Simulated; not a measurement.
# Sb4La4Te4, r2SCAN: a self-consistent calculation at fixed positions

Program: an electronic-structure code (development build), plane waves with its own PAW datasets. The cell is a known structure type with other elements put in, then strained and with its atoms displaced. It was generated, and needn't be a real material.

## Input

Lengths are in Å, energies in eV and positions fractional. Keys for the starting density, mixing and convergence are left out.

```yaml
crystal:
  lattice:
    - [19.801343, -0.510348, 0.304734]
    - [-0.116649, 4.420559, -0.109356]
    - [0.069876, -0.109708, 4.554647]
  atoms:
    - { symbol: Sb, position: [0.494112, 0.777497, 0.237655] }
    - { symbol: Sb, position: [0.003712, 0.266842, 0.734064] }
    - { symbol: Sb, position: [0.000259, 0.744146, 0.25076] }
    - { symbol: Sb, position: [0.502463, 0.212982, 0.753878] }
    - { symbol: La, position: [0.365512, 0.265775, 0.278695] }
    - { symbol: La, position: [0.140527, 0.756355, 0.736236] }
    - { symbol: La, position: [0.863368, 0.255357, 0.24785] }
    - { symbol: La, position: [0.645453, 0.754241, 0.74118] }
    - { symbol: Te, position: [0.185614, 0.234305, 0.249591] }
    - { symbol: Te, position: [0.317623, 0.746012, 0.746835] }
    - { symbol: Te, position: [0.68476, 0.262728, 0.237135] }
    - { symbol: Te, position: [0.805338, 0.75547, 0.774517] }
kpoints:
  mp_grid: { grid: [1, 4, 4], shift: [0.0, 0.5, 0.5] }
magnetization:
  spin_polarized: false
scf:
  occupations: { method: gaussian, width: 0.0324 }
  lower_state_search: "off"
hamiltonian:
  pseudopotentials: { kind: paw }
  xc: r2scan
basis:
  ecutwfc: 500
```

## Result

- Free energy: -79051.5265 eV per cell, -6587.6272 eV per atom (its zero depends on the PAW datasets)
- Energy extrapolated to zero smearing: -79051.5263 eV per cell
- Valence electrons: 168
- k-points at the start of the run: 8
- Spin: not polarised

Electrons near each atom are the smooth valence density's integral over a sphere (radii in Å: Sb 1.40, La 1.40, Te 1.40). The spheres may overlap, only waves up to 11 Å⁻¹ are summed, and the values aren't ionic charges.

| Atom | Electrons |
|---|---|
| Sb 1 | 13.08 |
| Sb 2 | 13.04 |
| Sb 3 | 13.05 |
| Sb 4 | 13.05 |
| La 5 | 8.12 |
| La 6 | 8.10 |
| La 7 | 8.08 |
| La 8 | 8.11 |
| Te 9 | 14.22 |
| Te 10 | 14.22 |
| Te 11 | 14.24 |
| Te 12 | 14.22 |

Long-wave Fourier components of the smooth valence density, as its integral over the cell times exp(-iG·r), in electrons:

| h k l | d, Å | Re | Im |
|---|---|---|---|
| 1 0 0 | 19.775 | -1.07 | 0.03 |
| 2 0 0 | 9.887 | 7.08 | -0.71 |
| 3 0 0 | 6.592 | 1.60 | -5.62 |
| 4 0 0 | 4.944 | 20.3 | 2.58 |
| 0 0 1 | 4.549 | 0.62 | -0.07 |
| 1 0 1 | 4.462 | -1.97 | 3.19 |
| 0 1 0 | 4.412 | 2.88 | 0.32 |
| 1 0 -1 | 4.406 | -0.64 | 4.79 |
| 1 -1 0 | 4.354 | -4.63 | -0.41 |
| 1 1 0 | 4.261 | -4.72 | -1.73 |
| 2 0 1 | 4.179 | -10.1 | -1.53 |
| 2 -1 0 | 4.108 | 14.3 | 0.47 |
| 2 0 -1 | 4.088 | 6.95 | 1.92 |
| 5 0 0 | 3.955 | 1.30 | 1.07 |

This state isn't known to be the ground state.
